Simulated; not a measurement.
# MnO6MoBa2, PBE: a self-consistent calculation at fixed positions

Program: an electronic-structure code (development build), plane waves with its own PAW datasets. The cell is strained, with displaced atoms. It was generated, and needn't be a real material.

## Input

Lengths are in Å, energies in eV and positions fractional. Keys for the starting density, mixing and convergence are left out.

```yaml
crystal:
  lattice:
    - [-0.023275, 4.210032, 4.213277]
    - [4.174893, -0.039357, 4.229359]
    - [4.136239, 4.18746, -0.000703]
  atoms:
    - { symbol: Mn, position: [0.986614, 0.033324, 0.970649] }
    - { symbol: O, position: [0.70729, 0.27565, 0.277514] }
    - { symbol: O, position: [0.289603, 0.681799, 0.300211] }
    - { symbol: O, position: [0.251606, 0.717668, 0.717661] }
    - { symbol: O, position: [0.76305, 0.260727, 0.718834] }
    - { symbol: O, position: [0.293889, 0.223629, 0.685084] }
    - { symbol: O, position: [0.695614, 0.768128, 0.269776] }
    - { symbol: Mo, position: [0.519887, 0.521451, 0.511339] }
    - { symbol: Ba, position: [0.187576, 0.286748, 0.250484] }
    - { symbol: Ba, position: [0.722564, 0.720466, 0.78168] }
kpoints:
  mp_grid: { grid: [4, 4, 4], shift: [0.0, 0.5, 0.0] }
magnetization:
  spin_polarized: false
scf:
  occupations: { method: fermi_dirac }
  lower_state_search: "off"
hamiltonian:
  pseudopotentials: { kind: paw }
  xc: pbe
basis:
  ecutwfc: 420
```

## Result

- Free energy: -24162.3046 eV per cell, -2416.2305 eV per atom (its zero depends on the PAW datasets)
- Energy extrapolated to zero smearing: -24162.1859 eV per cell
- Valence electrons: 85
- k-points at the start of the run: 32
- Spin: not polarised

Electrons near each atom are the smooth valence density's integral over a sphere (radii in Å: Mn 1.40, O 0.95, Mo 1.40, Ba 1.40). The spheres may overlap, only waves up to 11 Å⁻¹ are summed, and the values aren't ionic charges.

| Atom | Electrons |
|---|---|
| Mn 1 | 14.16 |
| O 2 | 5.61 |
| O 3 | 5.67 |
| O 4 | 5.80 |
| O 5 | 5.71 |
| O 6 | 5.55 |
| O 7 | 5.72 |
| Mo 8 | 14.15 |
| Ba 9 | 7.38 |
| Ba 10 | 7.37 |

Long-wave Fourier components of the smooth valence density, as its integral over the cell times exp(-iG·r), in electrons:

| h k l | d, Å | Re | Im |
|---|---|---|---|
| 0 1 0 | 4.889 | -3.83 | -1.78 |
| 1 0 0 | 4.864 | -2.28 | 2.56 |
| 0 0 1 | 4.829 | -4.53 | 2.60 |
| 1 1 1 | 4.828 | 0.30 | 3.76 |
| 1 1 0 | 4.222 | 21.3 | -5.81 |
| 1 0 1 | 4.218 | 21.7 | 4.93 |
| 0 1 1 | 4.167 | 21.0 | 1.61 |
| 0 1 -1 | 2.990 | 15.9 | -4.83 |
| 1 -1 0 | 2.986 | 15.1 | 7.09 |
| 2 1 1 | 2.978 | 14.3 | 3.42 |
| 1 2 1 | 2.971 | 15.5 | -6.37 |
| 1 0 -1 | 2.960 | 16.7 | -0.01 |
| 1 1 2 | 2.943 | 14.7 | 2.20 |
| 1 -1 1 | 2.555 | 8.37 | 3.40 |

This state isn't known to be the ground state.
